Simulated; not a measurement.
# V2O2Cl2, r2SCANh: a self-consistent calculation at fixed positions

Program: an electronic-structure code (development build), plane waves with its own PAW datasets. The cell is a known structure type with other elements put in, then strained and with its atoms displaced. It was generated, and needn't be a real material.

## Input

Lengths are in Å, energies in eV and positions fractional. Keys for the starting density, mixing and convergence are left out.

```yaml
crystal:
  lattice:
    - [3.711855, -0.014787, -0.012926]
    - [-0.01324, 3.307484, -0.028292]
    - [-0.028849, -0.070521, 8.431677]
  atoms:
    - { symbol: V, position: [0.26912, 0.256729, 0.132386], spin: 2.0 }
    - { symbol: V, position: [0.70403, 0.740282, 0.886465], spin: 2.0 }
    - { symbol: O, position: [0.29384, 0.691031, 0.956038] }
    - { symbol: O, position: [0.74454, 0.311769, 0.065931] }
    - { symbol: Cl, position: [0.27516, 0.804965, 0.356291] }
    - { symbol: Cl, position: [0.764214, 0.266291, 0.685566] }
kpoints:
  mp_grid: { grid: [5, 5, 2], shift: [0, 0, 0] }
magnetization:
  spin_polarized: true
scf:
  occupations: { method: fermi_dirac, width: 0.056 }
hamiltonian:
  pseudopotentials: { kind: paw }
  xc: r2scanh
basis:
  ecutwfc: 500
```

## Result

- Free energy: -9143.3408 eV per cell, -1523.8901 eV per atom (its zero depends on the PAW datasets)
- Energy extrapolated to zero smearing: -9143.3408 eV per cell
- Valence electrons: 52
- k-points at the start of the run: 26
- Spin: collinear
- Total spin moment of the cell: about 4.0 μB

Electrons near each atom are the smooth valence density's integral over a sphere (radii in Å: V 1.40, O 0.95, Cl 1.28). The spheres may overlap, only waves up to 11 Å⁻¹ are summed, and the values aren't ionic charges. The spin moments are the program's own, from other spheres that don't overlap.

| Atom | Electrons | Spin moment, μB |
|---|---|---|
| V 1 | 12.32 | 1.51 |
| V 2 | 13.03 | 1.27 |
| O 3 | 5.89 | -0.03 |
| O 4 | 5.80 | 0.01 |
| Cl 5 | 6.22 | 0.00 |
| Cl 6 | 6.29 | 0.00 |

Long-wave Fourier components of the smooth valence density, as its integral over the cell times exp(-iG·r), in electrons:

| h k l | d, Å | Re | Im |
|---|---|---|---|
| 0 0 1 | 8.431 | 21.5 | -0.92 |
| 0 0 2 | 4.215 | 3.92 | 0.12 |
| 1 0 0 | 3.712 | -5.67 | 0.00 |
| 1 0 -1 | 3.406 | 12.0 | 1.74 |
| 1 0 1 | 3.388 | -19.6 | 1.06 |
| 0 1 0 | 3.307 | -3.53 | -0.19 |
| 0 1 -1 | 3.097 | 3.91 | 1.40 |
| 0 1 1 | 3.061 | -12.8 | -0.95 |
| 0 0 3 | 2.810 | -0.34 | -1.47 |
| 1 0 -2 | 2.795 | 3.24 | 2.22 |
| 1 0 2 | 2.776 | -6.08 | -2.67 |
| 0 1 -2 | 2.624 | 21.7 | 2.38 |
| 0 1 2 | 2.581 | -26.1 | 4.99 |
| 1 -1 0 | 2.479 | 2.39 | 1.29 |

This state isn't known to be the ground state. A hybrid can settle in a wrong state on a partly filled d or f shell, so these values are doubtful.
